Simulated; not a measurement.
# Re2Ag2O8, r2SCAN: a self-consistent calculation at fixed positions

Program: an electronic-structure code (development build), plane waves with its own PAW datasets. The cell is a slab in vacuum. It was generated, and needn't be a real material.

## Input

Lengths are in Å, energies in eV and positions fractional. Keys for the starting density, mixing and convergence are left out.

```yaml
crystal:
  lattice:
    - [6.98748, 0.0, 0.0]
    - [-2.970271, 6.46562, 0.0]
    - [0.0, 0.0, 20.45175797]
  atoms:
    - { symbol: Re, position: [0.601843, 0.846725, 0.58438781] }
    - { symbol: Re, position: [0.098338, 0.848593, 0.49370991] }
    - { symbol: Ag, position: [0.592426, 0.345146, 0.49105153] }
    - { symbol: Ag, position: [0.100539, 0.351405, 0.58190087] }
    - { symbol: O, position: [0.36526, 0.445829, 0.41561219] }
    - { symbol: O, position: [0.229004, 0.814631, 0.42419531] }
    - { symbol: O, position: [0.499257, 0.586682, 0.56524708] }
    - { symbol: O, position: [0.141183, 0.718537, 0.55976203] }
    - { symbol: O, position: [0.836317, 0.751382, 0.47159131] }
    - { symbol: O, position: [0.97168, 0.387079, 0.46535342] }
    - { symbol: O, position: [0.208807, 0.125272, 0.50968867] }
    - { symbol: O, position: [0.570178, 0.981702, 0.51704888] }
kpoints:
  mp_grid: { grid: [3, 3, 1], shift: [0.0, 0.0, 0.0] }
magnetization:
  spin_polarized: false
scf:
  occupations: { method: fermi_dirac }
  lower_state_search: "off"
hamiltonian:
  pseudopotentials: { kind: paw }
  xc: r2scan
efield:
  axis: 3
  dipole_correction: true
  amplitude: 0.023
basis:
  ecutwfc: 500
```

## Result

- Free energy: -41495.6892 eV per cell, -3457.9741 eV per atom (its zero depends on the PAW datasets)
- Energy extrapolated to zero smearing: -41495.3868 eV per cell
- Valence electrons: 116
- k-points at the start of the run: 5
- Spin: not polarised

Electrons near each atom are the smooth valence density's integral over a sphere (radii in Å: Re 1.40, Ag 1.40, O 0.95). The spheres may overlap, only waves up to 11 Å⁻¹ are summed, and the values aren't ionic charges.

| Atom | Electrons |
|---|---|
| Re 1 | 14.24 |
| Re 2 | 15.33 |
| Ag 3 | 17.64 |
| Ag 4 | 17.69 |
| O 5 | 5.12 |
| O 6 | 5.63 |
| O 7 | 5.69 |
| O 8 | 5.76 |
| O 9 | 5.73 |
| O 10 | 5.20 |
| O 11 | 5.67 |
| O 12 | 5.63 |

Long-wave Fourier components of the smooth valence density, as the integral over the cell of the density times exp(-iG·r), in electrons:

| h k l | d, Å | Re | Im |
|---|---|---|---|
| 0 0 1 | 20.452 | -108 | 12.3 |
| 0 0 2 | 10.226 | 85.2 | -20.2 |
| 0 0 3 | 6.817 | -55.5 | 21.5 |
| 0 1 0 | 6.466 | -8.86 | 3.39 |
| 1 0 0 | 6.349 | -0.45 | -12.1 |
| 0 1 1 | 6.165 | 7.22 | -2.63 |
| 0 1 -1 | 6.165 | 7.84 | -2.70 |
| 1 0 1 | 6.064 | -0.09 | 10.8 |
| 1 0 -1 | 6.064 | 0.78 | 9.81 |
| 1 -1 0 | 5.935 | 0.53 | 0.41 |
| 1 -1 1 | 5.700 | -16.2 | 3.38 |
| 1 -1 -1 | 5.700 | 15.4 | 3.61 |
| 0 1 2 | 5.465 | -3.29 | 0.68 |
| 0 1 -2 | 5.465 | -4.42 | 0.77 |

This state isn't known to be the ground state.
